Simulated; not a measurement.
# TbO6MoBa2, a composed functional: a self-consistent calculation at fixed positions

Program: an electronic-structure code (development build), plane waves with its own PAW datasets. The cell is a known structure type with other elements put in, then strained and with its atoms displaced. It was generated, and needn't be a real material.

## Input

Lengths are in Å, energies in eV and positions fractional. Keys for the starting density, mixing and convergence are left out.

```yaml
crystal:
  lattice:
    - [3.7e-05, 5.941377, 0.016621]
    - [5.902086, 3.7e-05, 0.10992]
    - [2.873063, 2.958913, -4.196776]
  atoms:
    - { symbol: Tb, position: [0.50411, 0.499367, 0.996071] }
    - { symbol: O, position: [0.231207, 0.23667, 0.529534] }
    - { symbol: O, position: [0.758402, 0.765454, 0.469654] }
    - { symbol: Mo, position: [0.004861, 0.001965, 0.001121] }
    - { symbol: Ba, position: [0.740942, 0.249636, 0.504963] }
    - { symbol: Ba, position: [0.248986, 0.74818, 0.498907] }
    - { symbol: O, position: [0.232906, 0.238075, 0.000753] }
    - { symbol: O, position: [0.238487, 0.771637, 0.991591] }
    - { symbol: O, position: [0.762572, 0.759364, 0.001993] }
    - { symbol: O, position: [0.771041, 0.228093, 0.997968] }
kpoints:
  mp_grid: { grid: [4, 4, 4], shift: [0.0, 0.0, 0.0] }
magnetization:
  spin_polarized: false
scf:
  occupations: { method: tetrahedron }
  lower_state_search: "off"
hamiltonian:
  pseudopotentials: { kind: paw }
  xc: { exchange: { rpw86: 0.22, pbe: 0.78 }, correlation: lda }
basis:
  ecutwfc: 420
```

## Result

- Free energy: -30563.9426 eV per cell, -3056.3943 eV per atom (its zero depends on the PAW datasets)
- Valence electrons: 89
- k-points at the start of the run: 36
- Spin: not polarised

Electrons near each atom are the smooth valence density's integral over a sphere (radii in Å: Tb 1.40, O 0.95, Mo 1.40, Ba 1.40). The spheres may overlap, only waves up to 11 Å⁻¹ are summed, and the values aren't ionic charges.

| Atom | Electrons |
|---|---|
| Tb 1 | 17.17 |
| O 2 | 5.73 |
| O 3 | 5.74 |
| Mo 4 | 13.35 |
| Ba 5 | 7.38 |
| Ba 6 | 7.38 |
| O 7 | 5.76 |
| O 8 | 5.76 |
| O 9 | 5.74 |
| O 10 | 5.76 |

Long-wave Fourier components of the smooth valence density, as its integral over the cell times exp(-iG·r), in electrons:

| h k l | d, Å | Re | Im |
|---|---|---|---|
| 0 1 0 | 4.935 | -1.43 | -0.17 |
| 1 0 0 | 4.885 | -1.84 | 0.09 |
| 1 0 1 | 4.860 | -1.00 | -0.29 |
| 0 1 1 | 4.768 | -1.19 | -0.56 |
| 0 0 1 | 4.258 | 24.0 | 0.66 |
| 1 -1 0 | 4.186 | 24.1 | -0.07 |
| 1 1 1 | 4.186 | 23.8 | -0.54 |
| 1 1 0 | 3.031 | 17.4 | -1.02 |
| 1 -1 1 | 3.019 | 17.5 | -0.59 |
| 2 0 1 | 2.971 | 17.0 | 0.21 |
| 1 -1 -1 | 2.953 | 16.9 | -0.10 |
| 0 2 1 | 2.950 | 16.9 | -0.31 |
| 1 1 2 | 2.941 | 16.7 | 0.00 |
| 0 1 -1 | 2.595 | -4.47 | 0.16 |

This state isn't known to be the ground state.
